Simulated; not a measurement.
# CaO, a composed functional: a self-consistent calculation at fixed positions

Program: an electronic-structure code (development build), plane waves with its own PAW datasets. The cell matches entry 9006744 of the Crystallography Open Database, at 1.030 times its volume per atom.

## Input

Lengths are in Å, energies in eV and positions fractional. Keys for the starting density, mixing and convergence are left out.

```yaml
crystal:
  lattice:
    - [0.0, 2.52938493, 2.52938493]
    - [2.52938493, 0.0, 2.52938493]
    - [2.52938493, 2.52938493, 0.0]
  atoms:
    - { symbol: Ca, position: [0.0, 0.0, 0.0] }
    - { symbol: O, position: [0.5, 0.5, 0.5] }
kpoints:
  mp_grid: { grid: [4, 4, 4], shift: [0, 0, 0] }
magnetization:
  spin_polarized: false
scf:
  occupations: { method: gaussian, width: 0.2672 }
hamiltonian:
  pseudopotentials: { kind: paw }
  xc: { exchange: pbesol, correlation: pbesol, exx: { coeff: 0.162 } }
basis:
  ecutwfc: 420
```

## Result

The hybrid ran on the mesh above. Its free energy and density were then corrected to a 6×6×6 mesh, by adding the change that a PBEsol run showed between the two meshes.

- Free energy: -2363.9597 eV per cell, -1181.9798 eV per atom (its zero depends on the PAW datasets)
- Valence electrons: 16
- k-points at the start of the run: 8
- Spin: not polarised

Electrons near each atom are the smooth valence density's integral over a sphere (radii in Å: Ca 1.40, O 0.95). The spheres may overlap, only waves up to 11 Å⁻¹ are summed, and the values aren't ionic charges.

| Atom | Electrons |
|---|---|
| Ca 1 | 8.44 |
| O 2 | 5.60 |

Long-wave Fourier components of the smooth valence density, as its integral over the cell times exp(-iG·r), in electrons:

| h k l | d, Å | Re | Im |
|---|---|---|---|
| 0 0 1 | 2.921 | 1.00 | 0.00 |
| 0 1 0 | 2.921 | 1.00 | 0.00 |
| 1 0 0 | 2.921 | 1.00 | 0.00 |
| 1 1 1 | 2.921 | 1.00 | 0.00 |
| 0 1 1 | 2.529 | 8.82 | 0.00 |
| 1 0 1 | 2.529 | 8.82 | 0.00 |
| 1 1 0 | 2.529 | 8.82 | 0.00 |
| 1 2 1 | 1.788 | 5.41 | 0.00 |
| 2 1 1 | 1.788 | 5.41 | 0.00 |
| 0 1 -1 | 1.788 | 5.41 | 0.00 |
| 1 0 -1 | 1.788 | 5.41 | 0.00 |
| 1 1 2 | 1.788 | 5.41 | 0.00 |
| 1 -1 0 | 1.788 | 5.41 | 0.00 |
| 0 1 2 | 1.525 | 0.32 | 0.00 |

This state isn't known to be the ground state.
